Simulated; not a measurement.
# Ta2O5, PBE: a self-consistent calculation at fixed positions

Program: an electronic-structure code (development build), plane waves with its own PAW datasets. The cell is strained, with displaced atoms. It was generated, and needn't be a real material.

## Input

Lengths are in Å, energies in eV and positions fractional. Keys for the starting density, mixing and convergence are left out.

```yaml
crystal:
  lattice:
    - [2.65004679, 2.31289789, 0.00895015]
    - [2.60813167, -2.26629006, 0.02544951]
    - [1.80315113, 0.03583152, -5.65033593]
  atoms:
    - { symbol: Ta, position: [0.2079954, 0.21523941, 0.73482631] }
    - { symbol: Ta, position: [0.77946294, 0.77467105, 0.28137169] }
    - { symbol: O, position: [0.35790385, 0.02770926, 0.06217767] }
    - { symbol: O, position: [0.96606475, 0.64696596, 0.93749426] }
    - { symbol: O, position: [0.77962931, 0.41061258, 0.66821567] }
    - { symbol: O, position: [0.59054119, 0.2276329, 0.32486816] }
    - { symbol: O, position: [0.20173743, 0.80420027, 0.50674311] }
kpoints:
  mp_grid: { grid: [5, 5, 3], shift: [0.5, 0.0, 0.0] }
magnetization:
  spin_polarized: false
scf:
  occupations: { method: fermi_dirac }
  lower_state_search: "off"
hamiltonian:
  pseudopotentials: { kind: paw }
  xc: pbe
basis:
  ecutwfc: 420
```

## Result

- Free energy: -22701.8214 eV per cell, -3243.1173 eV per atom (its zero depends on the PAW datasets)
- Energy extrapolated to zero smearing: -22701.8193 eV per cell
- Valence electrons: 56
- k-points at the start of the run: 38
- Spin: not polarised

Electrons near each atom are the smooth valence density's integral over a sphere (radii in Å: Ta 1.40, O 0.95). The spheres may overlap, only waves up to 11 Å⁻¹ are summed, and the values aren't ionic charges.

| Atom | Electrons |
|---|---|
| Ta 1 | 12.20 |
| Ta 2 | 12.14 |
| O 3 | 5.72 |
| O 4 | 5.75 |
| O 5 | 6.06 |
| O 6 | 6.07 |
| O 7 | 5.83 |

Long-wave Fourier components of the smooth valence density, as its integral over the cell times exp(-iG·r), in electrons:

| h k l | d, Å | Re | Im |
|---|---|---|---|
| 0 0 1 | 5.662 | -3.35 | 0.29 |
| 1 0 0 | 3.408 | 3.22 | 0.09 |
| 0 1 0 | 3.358 | 2.73 | 0.32 |
| 1 0 1 | 3.231 | 11.0 | 5.68 |
| 0 1 1 | 3.170 | 10.7 | -5.42 |
| 0 0 2 | 2.831 | -5.72 | 0.61 |
| 1 0 -1 | 2.684 | -6.99 | -8.79 |
| 0 1 -1 | 2.670 | -6.22 | 6.66 |
| 1 1 1 | 2.599 | -1.05 | 0.37 |
| 1 1 0 | 2.510 | -8.23 | -0.94 |
| 1 0 2 | 2.441 | -2.83 | -7.28 |
| 0 1 2 | 2.406 | -1.94 | 7.85 |
| 1 -1 0 | 2.289 | -2.03 | -13.9 |
| 1 1 2 | 2.237 | -3.90 | -0.81 |

This state isn't known to be the ground state.
